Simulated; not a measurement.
# F6KVCs2, PBE: a self-consistent calculation at fixed positions

Program: an electronic-structure code (development build), plane waves with its own PAW datasets. The cell is strained, with displaced atoms. It was generated, and needn't be a real material.

## Input

Lengths are in Å, energies in eV and positions fractional. Keys for the starting density, mixing and convergence are left out.

```yaml
crystal:
  lattice:
    - [0.044254, 4.525013, 4.74813]
    - [4.551178, -0.00964, 4.802024]
    - [4.503501, 4.531229, 0.038037]
  atoms:
    - { symbol: F, position: [0.783011, 0.215871, 0.216049] }
    - { symbol: F, position: [0.209251, 0.777487, 0.21647] }
    - { symbol: F, position: [0.219729, 0.781378, 0.798643] }
    - { symbol: F, position: [0.749699, 0.226623, 0.800561] }
    - { symbol: F, position: [0.220885, 0.209746, 0.777814] }
    - { symbol: F, position: [0.752363, 0.779994, 0.243573] }
    - { symbol: K, position: [0.496691, 0.486311, 0.507492] }
    - { symbol: V, position: [0.021769, 0.983268, 0.965279] }
    - { symbol: Cs, position: [0.238185, 0.219728, 0.262397] }
    - { symbol: Cs, position: [0.746015, 0.755256, 0.754722] }
kpoints:
  mp_grid: { grid: [4, 4, 4], shift: [0.0, 0.5, 0.0] }
magnetization:
  spin_polarized: false
scf:
  occupations: { method: fermi_dirac }
  lower_state_search: "off"
hamiltonian:
  pseudopotentials: { kind: paw }
  xc: pbe
basis:
  ecutwfc: 420
```

## Result

- Free energy: -20652.1834 eV per cell, -2065.2183 eV per atom (its zero depends on the PAW datasets)
- Energy extrapolated to zero smearing: -20652.0079 eV per cell
- Valence electrons: 82
- k-points at the start of the run: 32
- Spin: not polarised

Electrons near each atom are the smooth valence density's integral over a sphere (radii in Å: F 0.96, K 1.40, V 1.40, Cs 1.40). The spheres may overlap, only waves up to 11 Å⁻¹ are summed, and the values aren't ionic charges.

| Atom | Electrons |
|---|---|
| F 1 | 6.68 |
| F 2 | 6.69 |
| F 3 | 6.81 |
| F 4 | 6.69 |
| F 5 | 6.69 |
| F 6 | 6.66 |
| K 7 | 7.89 |
| V 8 | 13.06 |
| Cs 9 | 6.69 |
| Cs 10 | 6.69 |

Long-wave Fourier components of the smooth valence density, as its integral over the cell times exp(-iG·r), in electrons:

| h k l | d, Å | Re | Im |
|---|---|---|---|
| 0 1 0 | 5.346 | 12.6 | 0.60 |
| 1 1 1 | 5.332 | 11.4 | 1.51 |
| 0 0 1 | 5.274 | 11.3 | 2.02 |
| 1 0 0 | 5.266 | 9.35 | -1.10 |
| 1 1 0 | 4.755 | 19.7 | -0.95 |
| 1 0 1 | 4.533 | 19.9 | -0.68 |
| 0 1 1 | 4.505 | 19.8 | 2.32 |
| 1 2 1 | 3.303 | 11.4 | 4.45 |
| 0 1 -1 | 3.287 | 11.1 | -0.21 |
| 2 1 1 | 3.276 | 11.0 | -2.43 |
| 1 0 -1 | 3.238 | 10.2 | -1.91 |
| 1 -1 0 | 3.196 | 10.4 | -3.36 |
| 1 1 2 | 3.194 | 11.4 | 4.15 |
| 1 2 0 | 2.859 | 0.67 | -1.27 |

This state isn't known to be the ground state.
